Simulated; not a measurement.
# Cs2NaVCl6, a composed functional: a self-consistent calculation at fixed positions

Program: an electronic-structure code (development build), plane waves with its own PAW datasets. The cell is strained, with displaced atoms. It was generated, and needn't be a real material.

## Input

Lengths are in Å, energies in eV and positions fractional. Keys for the starting density, mixing and convergence are left out.

```yaml
crystal:
  lattice:
    - [-0.05534, 5.147739, 5.067381]
    - [5.057056, -0.031022, 5.043063]
    - [5.06879, 5.135155, -0.042756]
  atoms:
    - { symbol: Cs, position: [0.263568, 0.250802, 0.237835] }
    - { symbol: Cs, position: [0.754543, 0.74962, 0.751472] }
    - { symbol: Na, position: [0.497341, 0.492675, 0.514477] }
    - { symbol: V, position: [0.000459, 0.998706, 0.003744] }
    - { symbol: Cl, position: [0.224573, 0.762162, 0.773004] }
    - { symbol: Cl, position: [0.770655, 0.237041, 0.76994] }
    - { symbol: Cl, position: [0.774301, 0.220439, 0.23799] }
    - { symbol: Cl, position: [0.230894, 0.772429, 0.223721] }
    - { symbol: Cl, position: [0.76726, 0.767776, 0.2293] }
    - { symbol: Cl, position: [0.242044, 0.232253, 0.764696] }
kpoints:
  mp_grid: { grid: [3, 3, 3], shift: [0.5, 0.0, 0.5] }
magnetization:
  spin_polarized: false
scf:
  occupations: { method: fermi_dirac }
  lower_state_search: "off"
hamiltonian:
  pseudopotentials: { kind: paw }
  xc:
    exchange: { pbe: { weight: 1.0, kappa: 0.844, mu: 0.1782 } }
    correlation: pbesol
basis:
  ecutwfc: 420
```

## Result

- Free energy: -22128.7365 eV per cell, -2212.8737 eV per atom (its zero depends on the PAW datasets)
- Energy extrapolated to zero smearing: -22128.5574 eV per cell
- Valence electrons: 82
- k-points at the start of the run: 14
- Spin: not polarised

Electrons near each atom are the smooth valence density's integral over a sphere (radii in Å: Cs 1.40, Na 1.40, V 1.40, Cl 1.28). The spheres may overlap, only waves up to 11 Å⁻¹ are summed, and the values aren't ionic charges.

| Atom | Electrons |
|---|---|
| Cs 1 | 6.69 |
| Cs 2 | 6.69 |
| Na 3 | 8.29 |
| V 4 | 12.23 |
| Cl 5 | 6.25 |
| Cl 6 | 6.25 |
| Cl 7 | 6.26 |
| Cl 8 | 6.26 |
| Cl 9 | 6.25 |
| Cl 10 | 6.25 |

Long-wave Fourier components of the smooth valence density, as the integral over the cell of the density times exp(-iG·r), in electrons:

| h k l | d, Å | Re | Im |
|---|---|---|---|
| 1 0 0 | 5.934 | 7.12 | -0.18 |
| 0 0 1 | 5.914 | 8.13 | 0.53 |
| 0 1 0 | 5.895 | 7.35 | -0.24 |
| 1 1 1 | 5.848 | 6.86 | 0.03 |
| 1 0 1 | 5.157 | 18.2 | -1.22 |
| 0 1 1 | 5.090 | 18.2 | -1.02 |
| 1 1 0 | 5.076 | 18.0 | 1.82 |
| 1 -1 0 | 3.638 | 16.3 | -0.81 |
| 0 1 -1 | 3.624 | 16.1 | 2.37 |
| 1 0 -1 | 3.618 | 16.1 | 0.11 |
| 2 1 1 | 3.611 | 16.1 | -0.20 |
| 1 1 2 | 3.607 | 16.2 | -1.06 |
| 1 2 1 | 3.571 | 15.9 | -1.14 |
| 2 0 1 | 3.109 | 0.77 | 0.03 |

This state isn't known to be the ground state.
